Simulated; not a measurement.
# Rh, a composed functional: a self-consistent calculation at fixed positions

Program: an electronic-structure code (development build), plane waves with its own PAW datasets. The system is an isolated atom, molecule or cluster in a periodic box.

## Input

Lengths are in Å, energies in eV and positions fractional. Keys for the starting density, mixing and convergence are left out.

```yaml
crystal:
  lattice:
    - [8.905396, 0.0, 0.0]
    - [0.0, 9.632114, 0.0]
    - [0.0, 0.0, 8.945962]
  atoms:
    - { symbol: Rh, position: [0.5, 0.5, 0.5], spin: 3.0 }
kpoints:
  mp_grid: { grid: [1, 1, 1], shift: [0.0, 0.0, 0.0] }
magnetization:
  spin_polarized: true
scf:
  occupations: { method: fermi_dirac }
hamiltonian:
  pseudopotentials: { kind: paw }
  xc:
    exchange: { pbe: { weight: 1.0, kappa: 1.124, mu: 0.1961 } }
    correlation: pbe
basis:
  ecutwfc: 420
```

## Result

- Free energy: -6383.6431 eV per cell, -6383.6431 eV per atom (its zero depends on the PAW datasets)
- Energy extrapolated to zero smearing: -6383.5875 eV per cell
- Valence electrons: 17
- k-points at the start of the run: 1 (the crystal's symmetry wasn't imposed)
- Spin: collinear
- Total spin moment of the cell: about 2.7 μB

Electrons near each atom are the smooth valence density's integral over a sphere (radii in Å: Rh 1.40). The spheres may overlap, only waves up to 11 Å⁻¹ are summed, and the values aren't ionic charges. The spin moments are the program's own, from other spheres that don't overlap.

| Atom | Electrons | Spin moment, μB |
|---|---|---|
| Rh 1 | 15.61 | 2.67 |

Long-wave Fourier components of the smooth valence density, as its integral over the cell times exp(-iG·r), in electrons:

| h k l | d, Å | Re | Im |
|---|---|---|---|
| 0 1 0 | 9.632 | -16.1 | 0.00 |
| 0 0 1 | 8.946 | -16.0 | 0.00 |
| 1 0 0 | 8.905 | -16.0 | 0.00 |
| 0 1 1 | 6.555 | 15.2 | 0.00 |
| 0 1 -1 | 6.555 | 15.2 | 0.00 |
| 1 1 0 | 6.539 | 15.2 | 0.00 |
| 1 -1 0 | 6.539 | 15.2 | 0.00 |
| 1 0 1 | 6.311 | 15.1 | 0.00 |
| 1 0 -1 | 6.311 | 15.1 | 0.00 |
| 1 1 1 | 5.279 | -14.4 | 0.00 |
| 1 1 -1 | 5.279 | -14.4 | 0.00 |
| 1 -1 1 | 5.279 | -14.4 | 0.00 |
| 1 -1 -1 | 5.279 | -14.4 | 0.00 |
| 0 2 0 | 4.816 | 14.0 | 0.00 |

This state isn't known to be the ground state.
